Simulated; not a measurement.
# Pb4Br8, PBE with spin-orbit coupling: a self-consistent calculation at fixed positions

Program: an electronic-structure code (development build), plane waves with its own PAW datasets. The cell is strained, with displaced atoms. It was generated, and needn't be a real material.

## Input

Lengths are in Å, energies in eV and positions fractional. Keys for the starting density, mixing and convergence are left out.

```yaml
crystal:
  lattice:
    - [9.577381, -0.068343, -0.021796]
    - [-0.058249, 7.984756, -0.05869]
    - [-0.010976, -0.034677, 4.728828]
  atoms:
    - { symbol: Pb, position: [0.098562, 0.277322, 0.252957] }
    - { symbol: Pb, position: [0.88391, 0.696548, 0.746951] }
    - { symbol: Pb, position: [0.615922, 0.261911, 0.737255] }
    - { symbol: Pb, position: [0.393856, 0.803581, 0.287248] }
    - { symbol: Br, position: [0.051355, 0.882489, 0.218669] }
    - { symbol: Br, position: [0.956341, 0.173086, 0.801196] }
    - { symbol: Br, position: [0.64582, 0.653006, 0.651561] }
    - { symbol: Br, position: [0.436878, 0.34981, 0.320752] }
    - { symbol: Br, position: [0.830208, 0.484691, 0.182167] }
    - { symbol: Br, position: [0.200738, 0.506684, 0.719189] }
    - { symbol: Br, position: [0.260462, 0.006198, 0.666866] }
    - { symbol: Br, position: [0.653785, 0.943929, 0.150667] }
kpoints:
  mp_grid: { grid: [2, 3, 4], shift: [0.0, 0.5, 0.5] }
magnetization:
  noncollinear: true
  spin_orbit: true
scf:
  occupations: { method: fermi_dirac }
hamiltonian:
  pseudopotentials: { kind: paw_fr }
  xc: pbe
basis:
  ecutwfc: 420
```

## Result

- Free energy: -70054.2162 eV per cell, -5837.8513 eV per atom (its zero depends on the PAW datasets)
- Energy extrapolated to zero smearing: -70054.2143 eV per cell
- Valence electrons: 112
- k-points at the start of the run: 12
- Spin: spinor wavefunctions, with every site's spin moment under 0.01 μB

Electrons near each atom are the smooth valence density's integral over a sphere (radii in Å: Pb 1.40, Br 1.40). The spheres may overlap, only waves up to 11 Å⁻¹ are summed, and the values aren't ionic charges.

| Atom | Electrons |
|---|---|
| Pb 1 | 11.87 |
| Pb 2 | 12.07 |
| Pb 3 | 11.79 |
| Pb 4 | 11.83 |
| Br 5 | 6.07 |
| Br 6 | 6.13 |
| Br 7 | 6.30 |
| Br 8 | 6.07 |
| Br 9 | 6.13 |
| Br 10 | 6.05 |
| Br 11 | 6.06 |
| Br 12 | 6.06 |

Long-wave Fourier components of the smooth valence density, as the integral over the cell of the density times exp(-iG·r), in electrons:

| h k l | d, Å | Re | Im |
|---|---|---|---|
| 1 0 0 | 9.576 | 3.94 | 2.31 |
| 0 1 0 | 7.984 | -3.11 | -0.80 |
| 1 -1 0 | 6.176 | 0.42 | -4.89 |
| 1 1 0 | 6.089 | -6.55 | -9.10 |
| 2 0 0 | 4.788 | 5.31 | -4.12 |
| 0 0 1 | 4.728 | -4.52 | 0.28 |
| 1 0 -1 | 4.248 | 23.7 | 4.34 |
| 1 0 1 | 4.232 | -9.79 | 8.91 |
| 2 -1 0 | 4.133 | 27.5 | 3.18 |
| 0 1 -1 | 4.095 | 1.43 | 4.45 |
| 2 1 0 | 4.080 | -21.2 | -8.08 |
| 0 1 1 | 4.042 | 3.56 | -7.90 |
| 0 2 0 | 3.992 | -21.7 | 8.23 |
| 1 -1 1 | 3.770 | 16.6 | 4.92 |

This state isn't known to be the ground state.
